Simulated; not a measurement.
# Y2Rh4Ge4, r2SCAN: a self-consistent calculation at fixed positions

Program: an electronic-structure code (development build), plane waves with its own PAW datasets. The cell is a crystal's, with a point defect. It was generated, and needn't be a real material.

## Input

Lengths are in Å, energies in eV and positions fractional. Keys for the starting density, mixing and convergence are left out.

```yaml
crystal:
  lattice:
    - [-2.016739, 2.025399, 5.051405]
    - [4.087021, 0.051975, 0.00064]
    - [0.103949, 8.138387, 0.027413]
  atoms:
    - { symbol: "Y", position: [0.021404, 0.044743, 0.967686] }
    - { symbol: "Y", position: [0.952113, 0.970076, 0.509817] }
    - { symbol: Rh, position: [0.487084, 0.270391, 0.615355] }
    - { symbol: Rh, position: [0.513882, 0.239691, 0.116433] }
    - { symbol: Ge, position: [0.496944, 0.794361, 0.858394] }
    - { symbol: Rh, position: [0.491772, 0.778914, 0.361612] }
    - { symbol: Ge, position: [0.768468, 0.364449, 0.318322] }
    - { symbol: Ge, position: [0.799321, 0.382866, 0.802808] }
    - { symbol: Ge, position: [0.243149, 0.620377, 0.184042] }
    - { symbol: Rh, position: [0.233874, 0.591621, 0.695639] }
kpoints:
  mp_grid: { grid: [4, 5, 3], shift: [0.5, 0.0, 0.0] }
magnetization:
  spin_polarized: false
scf:
  occupations: { method: fermi_dirac }
  lower_state_search: "off"
hamiltonian:
  pseudopotentials: { kind: paw }
  xc: r2scan
basis:
  ecutwfc: 500
```

## Result

- Free energy: -50596.6201 eV per cell, -5059.6620 eV per atom (its zero depends on the PAW datasets)
- Energy extrapolated to zero smearing: -50596.5268 eV per cell
- Valence electrons: 146
- k-points at the start of the run: 30
- Spin: not polarised

Electrons near each atom are the smooth valence density's integral over a sphere (radii in Å: Y 1.40, Rh 1.40, Ge 1.40). The spheres may overlap, only waves up to 11 Å⁻¹ are summed, and the values aren't ionic charges.

| Atom | Electrons |
|---|---|
| Y 1 | 8.95 |
| Y 2 | 8.89 |
| Rh 3 | 16.71 |
| Rh 4 | 16.55 |
| Ge 5 | 13.40 |
| Rh 6 | 16.55 |
| Ge 7 | 13.57 |
| Ge 8 | 13.65 |
| Ge 9 | 13.51 |
| Rh 10 | 17.01 |

Long-wave Fourier components of the smooth valence density, as its integral over the cell times exp(-iG·r), in electrons:

| h k l | d, Å | Re | Im |
|---|---|---|---|
| 0 0 1 | 7.529 | -3.39 | 3.89 |
| 1 0 1 | 5.201 | 6.08 | 4.36 |
| 1 0 0 | 5.045 | -32.1 | -2.41 |
| 0 1 0 | 3.788 | -16.5 | -4.06 |
| 1 -1 0 | 3.787 | -26.5 | 5.34 |
| 1 0 2 | 3.782 | -20.0 | 8.80 |
| 0 0 2 | 3.764 | -21.8 | -1.24 |
| 0 1 1 | 3.631 | 3.94 | -5.72 |
| 1 0 -1 | 3.606 | -1.24 | -7.87 |
| 1 -1 1 | 3.560 | -5.21 | 2.79 |
| 1 -1 -1 | 3.230 | -1.57 | -3.43 |
| 0 1 -1 | 3.180 | 1.18 | 0.71 |
| 0 1 2 | 2.920 | 8.13 | 2.38 |
| 1 -1 2 | 2.847 | 9.12 | -14.3 |

This state isn't known to be the ground state.
